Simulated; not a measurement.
# Pb4Y2, r2SCAN with spin-orbit coupling: a self-consistent calculation at fixed positions

Program: an electronic-structure code (development build), plane waves with its own PAW datasets. The cell matches entry 1523371 of the Crystallography Open Database, at 1.002 times its volume per atom.

## Input

Lengths are in Å, energies in eV and positions fractional. Keys for the starting density, mixing and convergence are left out.

```yaml
crystal:
  lattice:
    - [4.55274, 0.0, 0.0]
    - [2.27637, -8.234957, 0.0]
    - [0.0, 0.0, -4.45268]
  atoms:
    - { symbol: Pb, position: [0.43, 0.14, 0.75] }
    - { symbol: Pb, position: [0.57, 0.86, 0.25] }
    - { symbol: "Y", position: [0.1, 0.8, 0.75] }
    - { symbol: "Y", position: [0.9, 0.2, 0.25] }
    - { symbol: Pb, position: [0.75, 0.5, 0.75] }
    - { symbol: Pb, position: [0.25, 0.5, 0.25] }
kpoints:
  mp_grid: { grid: [4, 3, 4], shift: [0.0, 0.0, 0.5] }
magnetization:
  noncollinear: true
  spin_orbit: true
scf:
  occupations: { method: fermi_dirac, width: 0.0434 }
hamiltonian:
  pseudopotentials: { kind: paw_fr }
  xc: r2scan
basis:
  ecutwfc: 500
```

## Result

- Free energy: -55263.2718 eV per cell, -9210.5453 eV per atom (its zero depends on the PAW datasets)
- Energy extrapolated to zero smearing: -55263.2614 eV per cell
- Valence electrons: 78
- k-points at the start of the run: 14
- Spin: spinor wavefunctions, with every site's spin moment under 0.01 μB

Electrons near each atom are the smooth valence density's integral over a sphere (radii in Å: Pb 1.40, Y 1.40). The spheres may overlap, only waves up to 11 Å⁻¹ are summed, and the values aren't ionic charges.

| Atom | Electrons |
|---|---|
| Pb 1 | 12.18 |
| Pb 2 | 12.18 |
| Y 3 | 8.80 |
| Y 4 | 8.80 |
| Pb 5 | 12.15 |
| Pb 6 | 12.15 |

Long-wave Fourier components of the smooth valence density, as its integral over the cell times exp(-iG·r), in electrons:

| h k l | d, Å | Re | Im |
|---|---|---|---|
| 0 1 0 | 8.235 | -3.21 | 0.00 |
| 1 0 0 | 4.388 | -6.58 | 0.00 |
| 1 1 0 | 4.388 | -6.57 | 0.00 |
| 0 2 0 | 4.117 | 4.51 | 0.00 |
| 0 1 1 | 3.917 | 1.87 | 0.00 |
| 0 1 -1 | 3.917 | -1.87 | 0.00 |
| 1 2 0 | 3.505 | -8.10 | 0.00 |
| 1 -1 0 | 3.505 | -8.10 | 0.00 |
| 1 0 1 | 3.126 | -2.69 | 0.00 |
| 1 0 -1 | 3.126 | 2.69 | 0.00 |
| 1 1 1 | 3.126 | 2.69 | 0.00 |
| 1 1 -1 | 3.126 | -2.69 | 0.00 |
| 0 2 1 | 3.023 | 8.85 | 0.00 |
| 0 2 -1 | 3.023 | -8.85 | 0.00 |

This state isn't known to be the ground state.
